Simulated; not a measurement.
# Sc2Hg2Si4Tm2, r2SCAN: a self-consistent calculation at fixed positions

Program: an electronic-structure code (development build), plane waves with its own PAW datasets. The cell is a stack of two films. It was generated, and needn't be a real material.

## Input

Lengths are in Å, energies in eV and positions fractional. Keys for the starting density, mixing and convergence are left out.

```yaml
crystal:
  lattice:
    - [3.784746, 0.031498, 0.025844]
    - [-0.030246, -3.68674, -0.101292]
    - [0.097679, 0.398687, 14.244757]
  atoms:
    - { symbol: Sc, position: [0.302413, 0.947821, 0.056703] }
    - { symbol: Sc, position: [0.298204, 0.956667, 0.268838] }
    - { symbol: Hg, position: [0.803432, 0.44188, 0.162092] }
    - { symbol: Hg, position: [0.794637, 0.442727, 0.375131] }
    - { symbol: Si, position: [0.085369, 0.175293, 0.675195] }
    - { symbol: Si, position: [0.079688, 0.674294, 0.926503] }
    - { symbol: Si, position: [0.092867, 0.179373, 0.500332] }
    - { symbol: Si, position: [0.088406, 0.670551, 0.759491] }
    - { symbol: Tm, position: [0.580314, 0.685255, 0.588182] }
    - { symbol: Tm, position: [0.595448, 0.171629, 0.844606] }
kpoints:
  mp_grid: { grid: [5, 5, 2], shift: [0.5, 0.5, 0.0] }
magnetization:
  spin_polarized: false
scf:
  occupations: { method: fermi_dirac }
  lower_state_search: standard
hamiltonian:
  pseudopotentials: { kind: paw }
  xc: r2scan
basis:
  ecutwfc: 500
```

## Result

- Free energy: -60339.1610 eV per cell, -6033.9161 eV per atom (its zero depends on the PAW datasets)
- Energy extrapolated to zero smearing: -60338.8387 eV per cell
- Valence electrons: 124
- k-points at the start of the run: 26
- Spin: not polarised

Electrons near each atom are the smooth valence density's integral over a sphere (radii in Å: Sc 1.40, Hg 1.40, Si 1.40, Tm 1.40). The spheres may overlap, only waves up to 11 Å⁻¹ are summed, and the values aren't ionic charges.

| Atom | Electrons |
|---|---|
| Sc 1 | 9.66 |
| Sc 2 | 9.40 |
| Hg 3 | 18.75 |
| Hg 4 | 18.79 |
| Si 5 | 3.85 |
| Si 6 | 3.61 |
| Si 7 | 3.39 |
| Si 8 | 3.90 |
| Tm 9 | 21.04 |
| Tm 10 | 21.06 |

Long-wave Fourier components of the smooth valence density, as its integral over the cell times exp(-iG·r), in electrons:

| h k l | d, Å | Re | Im |
|---|---|---|---|
| 0 0 1 | 14.227 | -3.25 | -5.35 |
| 0 0 2 | 7.114 | -8.57 | -1.13 |
| 0 0 3 | 4.742 | -14.9 | 10.5 |
| 1 0 0 | 3.784 | -19.6 | 28.6 |
| 0 1 0 | 3.682 | -11.9 | -5.24 |
| 1 0 1 | 3.669 | 3.63 | -30.0 |
| 1 0 -1 | 3.645 | 0.57 | 10.9 |
| 0 1 -1 | 3.613 | 18.4 | -29.9 |
| 0 0 4 | 3.557 | -35.8 | -21.8 |
| 0 1 1 | 3.518 | 14.9 | -1.37 |
| 1 0 2 | 3.359 | -8.78 | -3.21 |
| 0 1 -2 | 3.346 | -27.8 | 5.48 |
| 1 0 -2 | 3.323 | 2.75 | -5.54 |
| 0 1 2 | 3.199 | 24.9 | 21.2 |

This state isn't known to be the ground state.
